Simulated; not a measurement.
# K2Se4Nb2, r2SCAN: a self-consistent calculation at fixed positions

Program: an electronic-structure code (development build), plane waves with its own PAW datasets. The cell is strained, with displaced atoms. It was generated, and needn't be a real material.

## Input

Lengths are in Å, energies in eV and positions fractional. Keys for the starting density, mixing and convergence are left out.

```yaml
crystal:
  lattice:
    - [3.360484, -0.042503, -0.025812]
    - [-1.717051, 3.05541, 0.037893]
    - [-0.126389, 0.141275, 16.056385]
  atoms:
    - { symbol: K, position: [0.003425, 0.981169, 0.998529] }
    - { symbol: K, position: [0.029482, 0.045824, 0.499672] }
    - { symbol: Se, position: [0.337824, 0.618507, 0.149596] }
    - { symbol: Se, position: [0.629156, 0.372114, 0.648124] }
    - { symbol: Se, position: [0.300211, 0.648205, 0.346972] }
    - { symbol: Se, position: [0.625851, 0.288446, 0.854124] }
    - { symbol: Nb, position: [0.017599, 0.072204, 0.263588] }
    - { symbol: Nb, position: [0.990338, 0.964909, 0.738215] }
kpoints:
  mp_grid: { grid: [6, 6, 2], shift: [0.0, 0.5, 0.0] }
magnetization:
  spin_polarized: false
scf:
  occupations: { method: fermi_dirac }
  lower_state_search: "off"
hamiltonian:
  pseudopotentials: { kind: paw }
  xc: r2scan
total_charge: 1
basis:
  ecutwfc: 500
```

## Result

- Free energy: -34142.9623 eV per cell, -4267.8703 eV per atom (its zero depends on the PAW datasets)
- Energy extrapolated to zero smearing: -34142.8989 eV per cell
- Valence electrons: 107
- k-points at the start of the run: 36
- Spin: not polarised

Electrons near each atom are the smooth valence density's integral over a sphere (radii in Å: K 1.40, Se 1.40, Nb 1.40). The spheres may overlap, only waves up to 11 Å⁻¹ are summed, and the values aren't ionic charges.

| Atom | Electrons |
|---|---|
| K 1 | 7.91 |
| K 2 | 7.92 |
| Se 3 | 15.15 |
| Se 4 | 15.50 |
| Se 5 | 15.62 |
| Se 6 | 15.12 |
| Nb 7 | 11.63 |
| Nb 8 | 11.43 |

Long-wave Fourier components of the smooth valence density, as its integral over the cell times exp(-iG·r), in electrons:

| h k l | d, Å | Re | Im |
|---|---|---|---|
| 0 0 1 | 16.053 | -1.54 | -0.42 |
| 0 0 2 | 8.027 | -25.0 | 0.35 |
| 0 0 3 | 5.351 | 5.29 | 2.25 |
| 0 0 4 | 4.013 | -13.0 | -0.36 |
| 0 0 5 | 3.211 | -7.67 | 0.39 |
| 0 1 0 | 3.033 | -2.15 | -4.69 |
| 0 1 1 | 2.990 | 24.5 | 4.01 |
| 0 1 -1 | 2.971 | -22.2 | -4.45 |
| 1 -1 0 | 2.970 | 8.38 | 0.43 |
| 1 -1 -1 | 2.932 | -36.8 | -1.52 |
| 1 -1 1 | 2.909 | 32.9 | 2.96 |
| 1 0 0 | 2.909 | -1.08 | -5.27 |
| 1 0 -1 | 2.865 | 26.3 | 5.82 |
| 1 0 1 | 2.860 | -31.3 | -3.27 |

This state isn't known to be the ground state.
